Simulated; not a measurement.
# Cu2SnZnSe4, PBEsol: a self-consistent calculation at fixed positions

Program: an electronic-structure code (development build), plane waves with its own PAW datasets. The cell is a known structure type with other elements put in, then strained and with its atoms displaced. It was generated, and needn't be a real material.

## Input

Lengths are in Å, energies in eV and positions fractional. Keys for the starting density, mixing and convergence are left out.

```yaml
crystal:
  lattice:
    - [-0.111847, 5.664103, -0.148281]
    - [5.582372, -0.111847, -0.051101]
    - [2.785565, 2.922094, -5.736497]
  atoms:
    - { symbol: Cu, position: [0.249414, 0.757817, 0.499702] }
    - { symbol: Cu, position: [0.764483, 0.242857, 0.490499] }
    - { symbol: Sn, position: [0.50258, 0.505442, 0.990361] }
    - { symbol: Zn, position: [0.012875, 0.001659, 0.990596] }
    - { symbol: Se, position: [0.382248, 0.399743, 0.746557] }
    - { symbol: Se, position: [0.607088, 0.128995, 0.257331] }
    - { symbol: Se, position: [0.880185, 0.865829, 0.734969] }
    - { symbol: Se, position: [0.118934, 0.626685, 0.230025] }
kpoints:
  mp_grid: { grid: [4, 4, 3], shift: [0.0, 0.5, 0.5] }
magnetization:
  spin_polarized: false
scf:
  occupations: { method: fermi_dirac, width: 0.0111 }
  lower_state_search: "off"
hamiltonian:
  pseudopotentials: { kind: paw }
  xc: pbesol
basis:
  ecutwfc: 420
```

## Result

- Free energy: -44106.6205 eV per cell, -5513.3276 eV per atom (its zero depends on the PAW datasets)
- Energy extrapolated to zero smearing: -44106.6205 eV per cell
- Valence electrons: 128
- k-points at the start of the run: 24
- Spin: not polarised

Electrons near each atom are the smooth valence density's integral over a sphere (radii in Å: Cu 1.40, Sn 1.40, Zn 1.40, Se 1.40). The spheres may overlap, only waves up to 11 Å⁻¹ are summed, and the values aren't ionic charges.

| Atom | Electrons |
|---|---|
| Cu 1 | 18.67 |
| Cu 2 | 18.58 |
| Sn 3 | 12.65 |
| Zn 4 | 11.26 |
| Se 5 | 15.24 |
| Se 6 | 15.19 |
| Se 7 | 15.29 |
| Se 8 | 15.22 |

Long-wave Fourier components of the smooth valence density, as its integral over the cell times exp(-iG·r), in electrons:

| h k l | d, Å | Re | Im |
|---|---|---|---|
| 0 0 1 | 5.630 | -13.3 | 0.29 |
| 1 0 1 | 5.163 | -1.22 | -2.42 |
| 0 1 1 | 5.038 | -7.98 | -0.90 |
| 0 1 0 | 4.960 | -1.25 | 2.28 |
| 1 0 0 | 4.950 | 0.05 | -1.36 |
| 1 -1 0 | 4.054 | -12.9 | -1.28 |
| 1 1 1 | 3.893 | -12.9 | 3.45 |
| 1 -1 1 | 3.327 | 43.3 | 46.3 |
| 1 1 2 | 3.280 | 51.4 | -43.8 |
| 1 -1 -1 | 3.254 | 47.3 | -49.0 |
| 1 0 2 | 3.206 | -0.48 | -4.19 |
| 0 1 2 | 3.143 | 9.00 | 0.73 |
| 1 1 0 | 3.130 | 47.2 | 41.8 |
| 0 1 -1 | 3.086 | -0.19 | 2.48 |

This state isn't known to be the ground state.
